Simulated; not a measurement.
# Rb4Se6Co2, r2SCAN: a self-consistent calculation at fixed positions

Program: an electronic-structure code (development build), plane waves with its own PAW datasets. The cell is a known structure type with other elements put in, then strained and with its atoms displaced. It was generated, and needn't be a real material.

## Input

Lengths are in Å, energies in eV and positions fractional. Keys for the starting density, mixing and convergence are left out.

```yaml
crystal:
  lattice:
    - [-0.047015, 7.041233, 0.000577]
    - [6.922889, -3.566376, 0.080574]
    - [-1.4118, 3.528522, -8.19224]
  atoms:
    - { symbol: Rb, position: [0.804131, 0.438347, 0.814042] }
    - { symbol: Rb, position: [0.20161, 0.562093, 0.206731] }
    - { symbol: Se, position: [0.079744, 0.788422, 0.58823] }
    - { symbol: Se, position: [0.890283, 0.203862, 0.405648] }
    - { symbol: Co, position: [0.138321, 0.0799, 0.80718] }
    - { symbol: Co, position: [0.838793, 0.927944, 0.199921] }
    - { symbol: Se, position: [0.311131, 0.038383, 0.997748] }
    - { symbol: Se, position: [0.713891, 0.987768, 0.97105] }
    - { symbol: Rb, position: [0.581847, 0.805228, 0.638579] }
    - { symbol: Rb, position: [0.416095, 0.200652, 0.351924] }
    - { symbol: Se, position: [0.309232, 0.389669, 0.788497] }
    - { symbol: Se, position: [0.705384, 0.64005, 0.233515] }
kpoints:
  mp_grid: { grid: [3, 3, 3], shift: [0.0, 0.0, 0.0] }
magnetization:
  spin_polarized: false
scf:
  occupations: { method: fermi_dirac, width: 0.0241 }
  lower_state_search: "off"
hamiltonian:
  pseudopotentials: { kind: paw }
  xc: r2scan
basis:
  ecutwfc: 500
```

## Result

- Free energy: -56249.3806 eV per cell, -4687.4484 eV per atom (its zero depends on the PAW datasets)
- Energy extrapolated to zero smearing: -56249.3595 eV per cell
- Valence electrons: 166
- k-points at the start of the run: 14
- Spin: not polarised

Electrons near each atom are the smooth valence density's integral over a sphere (radii in Å: Rb 1.40, Se 1.40, Co 1.39). The spheres may overlap, only waves up to 11 Å⁻¹ are summed, and the values aren't ionic charges.

| Atom | Electrons |
|---|---|
| Rb 1 | 7.46 |
| Rb 2 | 7.47 |
| Se 3 | 14.92 |
| Se 4 | 14.97 |
| Co 5 | 16.43 |
| Co 6 | 16.59 |
| Se 7 | 14.79 |
| Se 8 | 14.81 |
| Rb 9 | 7.48 |
| Rb 10 | 7.46 |
| Se 11 | 15.08 |
| Se 12 | 15.20 |

Long-wave Fourier components of the smooth valence density, as its integral over the cell times exp(-iG·r), in electrons:

| h k l | d, Å | Re | Im |
|---|---|---|---|
| 0 0 1 | 8.176 | 15.8 | 1.26 |
| 0 1 0 | 6.788 | 35.2 | -1.00 |
| 1 -1 1 | 6.035 | 24.7 | 1.91 |
| 1 0 0 | 5.976 | 16.4 | 4.49 |
| 0 1 -1 | 5.752 | 7.20 | -5.42 |
| 1 -1 0 | 5.711 | 33.2 | 3.42 |
| 1 0 1 | 5.659 | 23.6 | -1.94 |
| 0 1 1 | 4.817 | 31.6 | -4.29 |
| 1 -1 2 | 4.296 | -49.9 | -3.53 |
| 1 0 -1 | 4.276 | -51.3 | -2.78 |
| 0 0 2 | 4.088 | -22.1 | 10.7 |
| 1 -1 -1 | 3.959 | 0.47 | 0.67 |
| 1 0 2 | 3.941 | -0.69 | -2.95 |
| 1 -2 1 | 3.861 | 5.80 | 0.47 |

This state isn't known to be the ground state.
